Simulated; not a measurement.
# Se4Nb2Na2, PBE +U: a self-consistent calculation at fixed positions

Program: an electronic-structure code (development build), plane waves with its own PAW datasets. The cell is strained, with displaced atoms. It was generated, and needn't be a real material.

## Input

Lengths are in Å, energies in eV and positions fractional. Keys for the starting density, mixing and convergence are left out.

```yaml
crystal:
  lattice:
    - [1.726523, 2.976979, 0.019126]
    - [-1.76484, 2.999101, 0.020659]
    - [-0.006777, 0.101541, 15.382087]
  atoms:
    - { symbol: Se, position: [0.353923, 0.316706, 0.144155] }
    - { symbol: Se, position: [0.652704, 0.706698, 0.640587] }
    - { symbol: Se, position: [0.310484, 0.35704, 0.355231] }
    - { symbol: Se, position: [0.67595, 0.675751, 0.862147] }
    - { symbol: Nb, position: [0.003113, 0.966387, 0.250799], spin: 1.0 }
    - { symbol: Nb, position: [0.989919, 0.032488, 0.748857], spin: 1.0 }
    - { symbol: Na, position: [0.004402, 0.993926, 0.998412] }
    - { symbol: Na, position: [0.970838, 0.043985, 0.50046] }
kpoints:
  mp_grid: { grid: [6, 6, 2], shift: [0.5, 0.5, 0.5] }
magnetization:
  spin_polarized: true
scf:
  occupations: { method: gaussian, width: 0.1898 }
hamiltonian:
  pseudopotentials: { kind: paw }
  xc: pbe
  hubbard:
    projectors: all-electron-ortho-atomic
    sites: [{ species: Nb, l: d, u: 4.32, j: 0.63 }]
basis:
  ecutwfc: 420
```

## Result

- Free energy: -33952.6481 eV per cell, -4244.0810 eV per atom (its zero depends on the PAW datasets)
- Energy extrapolated to zero smearing: -33952.6468 eV per cell
- Valence electrons: 108
- k-points at the start of the run: 36
- Spin: collinear
- Total spin moment of the cell: about 0.0 μB

Electrons near each atom are the smooth valence density's integral over a sphere (radii in Å: Se 1.40, Nb 1.40, Na 1.40). The spheres may overlap, only waves up to 11 Å⁻¹ are summed, and the values aren't ionic charges. The spin moments are the program's own, from other spheres that don't overlap.

| Atom | Electrons | Spin moment, μB |
|---|---|---|
| Se 1 | 15.26 | 0.00 |
| Se 2 | 15.26 | -0.01 |
| Se 3 | 15.31 | 0.00 |
| Se 4 | 15.21 | -0.01 |
| Nb 5 | 11.49 | 0.00 |
| Nb 6 | 11.36 | 0.01 |
| Na 7 | 8.29 | 0.00 |
| Na 8 | 8.28 | 0.00 |

Long-wave Fourier components of the smooth valence density, as its integral over the cell times exp(-iG·r), in electrons:

| h k l | d, Å | Re | Im |
|---|---|---|---|
| 0 0 1 | 15.381 | 0.10 | -0.55 |
| 0 0 2 | 7.691 | -19.0 | 0.14 |
| 0 0 3 | 5.127 | 0.78 | 2.75 |
| 0 0 4 | 3.845 | -14.2 | 0.92 |
| 0 0 5 | 3.076 | -1.55 | 1.36 |
| 0 1 0 | 3.031 | 7.27 | 0.23 |
| 1 0 0 | 2.998 | 4.88 | 1.20 |
| 1 1 0 | 2.988 | 2.54 | 1.67 |
| 0 1 1 | 2.978 | -26.9 | 3.73 |
| 0 1 -1 | 2.970 | 27.5 | -2.10 |
| 1 0 1 | 2.946 | -30.1 | 0.01 |
| 1 1 1 | 2.940 | 30.2 | -1.34 |
| 1 0 -1 | 2.939 | 28.5 | 0.21 |
| 1 1 -1 | 2.926 | -29.7 | 2.25 |

This state isn't known to be the ground state.
